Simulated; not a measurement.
# Pb2Ta2O6, r2SCAN: a self-consistent calculation at fixed positions

Program: an electronic-structure code (development build), plane waves with its own PAW datasets. The cell is a known structure type with other elements put in, at an estimated volume. It was generated, and needn't be a real material.

## Input

Lengths are in Å, energies in eV and positions fractional. Keys for the starting density, mixing and convergence are left out.

```yaml
crystal:
  lattice:
    - [2.892209, 5.009448, 0.0]
    - [-2.892209, 5.009448, 0.0]
    - [0.0, -3.339632, 5.156292]
  atoms:
    - { symbol: Pb, position: [0.2808, 0.2808, 0.8424] }
    - { symbol: Pb, position: [0.7808, 0.7808, 0.3424] }
    - { symbol: Ta, position: [0.0009, 0.0009, 0.0027] }
    - { symbol: Ta, position: [0.5009, 0.5009, 0.5027] }
    - { symbol: O, position: [0.11927, 0.3637, 0.2094] }
    - { symbol: O, position: [0.72643, 0.11927, 0.2094] }
    - { symbol: O, position: [0.3637, 0.72643, 0.2094] }
    - { symbol: O, position: [0.22643, 0.8637, 0.7094] }
    - { symbol: O, position: [0.8637, 0.61927, 0.7094] }
    - { symbol: O, position: [0.61927, 0.22643, 0.7094] }
kpoints:
  mp_grid: { grid: [4, 4, 4], shift: [0.0, 0.0, 0.0] }
magnetization:
  spin_polarized: false
scf:
  occupations: { method: fermi_dirac, width: 0.0514 }
  lower_state_search: "off"
hamiltonian:
  pseudopotentials: { kind: paw }
  xc: r2scan
basis:
  ecutwfc: 500
```

## Result

- Free energy: -47143.0157 eV per cell, -4714.3016 eV per atom (its zero depends on the PAW datasets)
- Energy extrapolated to zero smearing: -47142.9712 eV per cell
- Valence electrons: 90
- k-points at the start of the run: 13
- Spin: not polarised

Electrons near each atom are the smooth valence density's integral over a sphere (radii in Å: Pb 1.40, Ta 1.40, O 0.95). The spheres may overlap, only waves up to 11 Å⁻¹ are summed, and the values aren't ionic charges.

| Atom | Electrons |
|---|---|
| Pb 1 | 12.01 |
| Pb 2 | 12.01 |
| Ta 3 | 10.90 |
| Ta 4 | 10.90 |
| O 5 | 5.67 |
| O 6 | 5.67 |
| O 7 | 5.67 |
| O 8 | 5.67 |
| O 9 | 5.67 |
| O 10 | 5.67 |

Long-wave Fourier components of the smooth valence density, as its integral over the cell times exp(-iG·r), in electrons:

| h k l | d, Å | Re | Im |
|---|---|---|---|
| 0 1 -1 | 4.205 | 3.56 | -9.08 |
| 1 0 -1 | 4.205 | 3.56 | -9.08 |
| 1 1 0 | 4.205 | 3.56 | 9.08 |
| 0 1 1 | 3.061 | 19.9 | -11.5 |
| 1 0 1 | 3.061 | 19.9 | -11.5 |
| 1 1 -2 | 3.061 | 19.9 | 11.5 |
| 1 2 -1 | 2.892 | 14.5 | 0.00 |
| 1 -1 0 | 2.892 | 14.5 | 0.00 |
| 2 1 -1 | 2.892 | 14.5 | 0.00 |
| 0 0 2 | 2.578 | -15.4 | -0.53 |
| 1 2 0 | 2.522 | 18.2 | 4.79 |
| 1 2 -2 | 2.522 | -18.2 | 4.79 |
| 1 -1 1 | 2.522 | 18.2 | 4.79 |
| 1 -1 -1 | 2.522 | -18.2 | 4.79 |

This state isn't known to be the ground state.
